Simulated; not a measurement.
# VYbO3, PBE with on-site exact exchange: a self-consistent calculation at fixed positions

Program: an electronic-structure code (development build), plane waves with its own PAW datasets. The cell is a known structure type with other elements put in, at an estimated volume. It was generated, and needn't be a real material.

## Input

Lengths are in Å, energies in eV and positions fractional. Keys for the starting density, mixing and convergence are left out.

```yaml
crystal:
  lattice:
    - [3.72371004, 0.0, 0.0]
    - [0.0, 3.72371004, 0.0]
    - [0.0, 0.0, 3.72371004]
  atoms:
    - { symbol: V, position: [0.5, 0.5, 0.5] }
    - { symbol: Yb, position: [0.0, 0.0, 0.0] }
    - { symbol: O, position: [0.5, 0.5, 0.0] }
    - { symbol: O, position: [0.0, 0.5, 0.5] }
    - { symbol: O, position: [0.5, 0.0, 0.5] }
kpoints:
  mp_grid: { grid: [5, 5, 5], shift: [0.5, 0.5, 0.5] }
magnetization:
  spin_polarized: true
scf:
  occupations: { method: fermi_dirac, width: 0.0193 }
hamiltonian:
  pseudopotentials: { kind: paw }
  xc: pbe
  hubbard:
    projectors: all-electron-ortho-atomic
    sites:
      - { species: V, l: d, exx: { coeff: 0.3 } }
      - { species: Yb, l: f, exx: { coeff: 0.12 } }
basis:
  ecutwfc: 420
```

## Result

- Free energy: -18394.8101 eV per cell, -3678.9620 eV per atom (its zero depends on the PAW datasets)
- Energy extrapolated to zero smearing: -18394.8066 eV per cell
- Valence electrons: 55
- k-points at the start of the run: 63 (the crystal's symmetry wasn't imposed)
- Spin: collinear
- Total spin moment of the cell: about 1.0 μB

Electrons near each atom are the smooth valence density's integral over a sphere (radii in Å: V 1.40, Yb 1.40, O 0.95). The spheres may overlap, only waves up to 11 Å⁻¹ are summed, and the values aren't ionic charges. The spin moments are the program's own, from other spheres that don't overlap.

| Atom | Electrons | Spin moment, μB |
|---|---|---|
| V 1 | 14.15 | 1.00 |
| Yb 2 | 22.00 | -0.32 |
| O 3 | 5.85 | 0.01 |
| O 4 | 5.85 | -0.02 |
| O 5 | 5.85 | -0.02 |

Long-wave Fourier components of the smooth valence density, as the integral over the cell of the density times exp(-iG·r), in electrons:

| h k l | d, Å | Re | Im |
|---|---|---|---|
| 0 0 1 | 3.724 | 4.02 | 0.00 |
| 0 1 0 | 3.724 | 3.95 | 0.00 |
| 1 0 0 | 3.724 | 3.95 | 0.00 |
| 0 1 1 | 2.633 | 18.4 | 0.00 |
| 0 1 -1 | 2.633 | 18.4 | 0.00 |
| 1 0 1 | 2.633 | 18.4 | 0.00 |
| 1 0 -1 | 2.633 | 18.4 | 0.00 |
| 1 1 0 | 2.633 | 18.5 | 0.00 |
| 1 -1 0 | 2.633 | 18.3 | 0.00 |
| 1 1 1 | 2.150 | 16.8 | 0.00 |
| 1 1 -1 | 2.150 | 16.8 | 0.00 |
| 1 -1 1 | 2.150 | 16.9 | 0.00 |
| 1 -1 -1 | 2.150 | 16.9 | 0.00 |
| 0 0 2 | 1.862 | 24.3 | 0.00 |

This state isn't known to be the ground state.
